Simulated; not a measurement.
# Al4Li4O8, r2SCAN: a self-consistent calculation at fixed positions

Program: an electronic-structure code (development build), plane waves with its own PAW datasets. The cell is strained, with displaced atoms. It was generated, and needn't be a real material.

## Input

Lengths are in Å, energies in eV and positions fractional. Keys for the starting density, mixing and convergence are left out.

```yaml
crystal:
  lattice:
    - [5.203631, 0.003602, -0.00681]
    - [0.003602, 5.178973, 0.004748]
    - [-0.008292, 0.005781, 6.285804]
  atoms:
    - { symbol: Al, position: [0.169234, 0.184584, 0.027368] }
    - { symbol: Al, position: [0.330333, 0.675892, 0.239012] }
    - { symbol: Al, position: [0.835088, 0.82706, 0.501044] }
    - { symbol: Al, position: [0.682093, 0.314731, 0.760743] }
    - { symbol: Li, position: [0.840264, 0.803487, 0.005848] }
    - { symbol: Li, position: [0.702164, 0.328789, 0.244302] }
    - { symbol: Li, position: [0.191365, 0.189369, 0.515673] }
    - { symbol: Li, position: [0.309014, 0.692848, 0.737814] }
    - { symbol: O, position: [0.21349, 0.831984, 0.025774] }
    - { symbol: O, position: [0.672938, 0.709944, 0.278925] }
    - { symbol: O, position: [0.794247, 0.166404, 0.526673] }
    - { symbol: O, position: [0.324186, 0.299657, 0.785549] }
    - { symbol: O, position: [0.714638, 0.654324, 0.719604] }
    - { symbol: O, position: [0.161899, 0.792485, 0.489198] }
    - { symbol: O, position: [0.281309, 0.365262, 0.228513] }
    - { symbol: O, position: [0.846395, 0.202161, 0.971234] }
kpoints:
  mp_grid: { grid: [4, 4, 3], shift: [0.0, 0.0, 0.0] }
magnetization:
  spin_polarized: false
scf:
  occupations: { method: fermi_dirac, width: 0.1377 }
  lower_state_search: "off"
hamiltonian:
  pseudopotentials: { kind: paw }
  xc: r2scan
basis:
  ecutwfc: 500
```

## Result

- Free energy: -7556.1886 eV per cell, -472.2618 eV per atom (its zero depends on the PAW datasets)
- Energy extrapolated to zero smearing: -7556.1886 eV per cell
- Valence electrons: 72
- k-points at the start of the run: 26
- Spin: not polarised

Electrons near each atom are the smooth valence density's integral over a sphere (radii in Å: Al 1.40, Li 1.40, O 0.95). The spheres may overlap, only waves up to 11 Å⁻¹ are summed, and the values aren't ionic charges.

| Atom | Electrons |
|---|---|
| Al 1 | 4.50 |
| Al 2 | 4.78 |
| Al 3 | 4.67 |
| Al 4 | 4.38 |
| Li 5 | 3.44 |
| Li 6 | 3.34 |
| Li 7 | 3.38 |
| Li 8 | 3.63 |
| O 9 | 5.90 |
| O 10 | 5.88 |
| O 11 | 5.87 |
| O 12 | 5.82 |
| O 13 | 5.87 |
| O 14 | 5.87 |
| O 15 | 5.97 |
| O 16 | 5.94 |

Long-wave Fourier components of the smooth valence density, as the integral over the cell of the density times exp(-iG·r), in electrons:

| h k l | d, Å | Re | Im |
|---|---|---|---|
| 0 0 1 | 6.286 | -0.09 | 0.52 |
| 1 0 0 | 5.204 | 2.23 | -0.43 |
| 0 1 0 | 5.179 | -1.60 | 0.75 |
| 1 0 -1 | 4.013 | 1.63 | -2.92 |
| 1 0 1 | 4.003 | -1.12 | -2.36 |
| 0 1 1 | 4.001 | 2.45 | -1.66 |
| 0 1 -1 | 3.993 | -2.67 | -3.18 |
| 1 1 0 | 3.673 | 7.68 | 0.04 |
| 1 -1 0 | 3.668 | 7.00 | 1.11 |
| 1 -1 -1 | 3.173 | -2.04 | 0.55 |
| 1 1 -1 | 3.172 | -0.39 | -1.15 |
| 1 1 1 | 3.171 | 0.65 | -0.41 |
| 1 -1 1 | 3.164 | 2.11 | 0.38 |
| 0 0 2 | 3.143 | 0.43 | -1.20 |

This state isn't known to be the ground state.
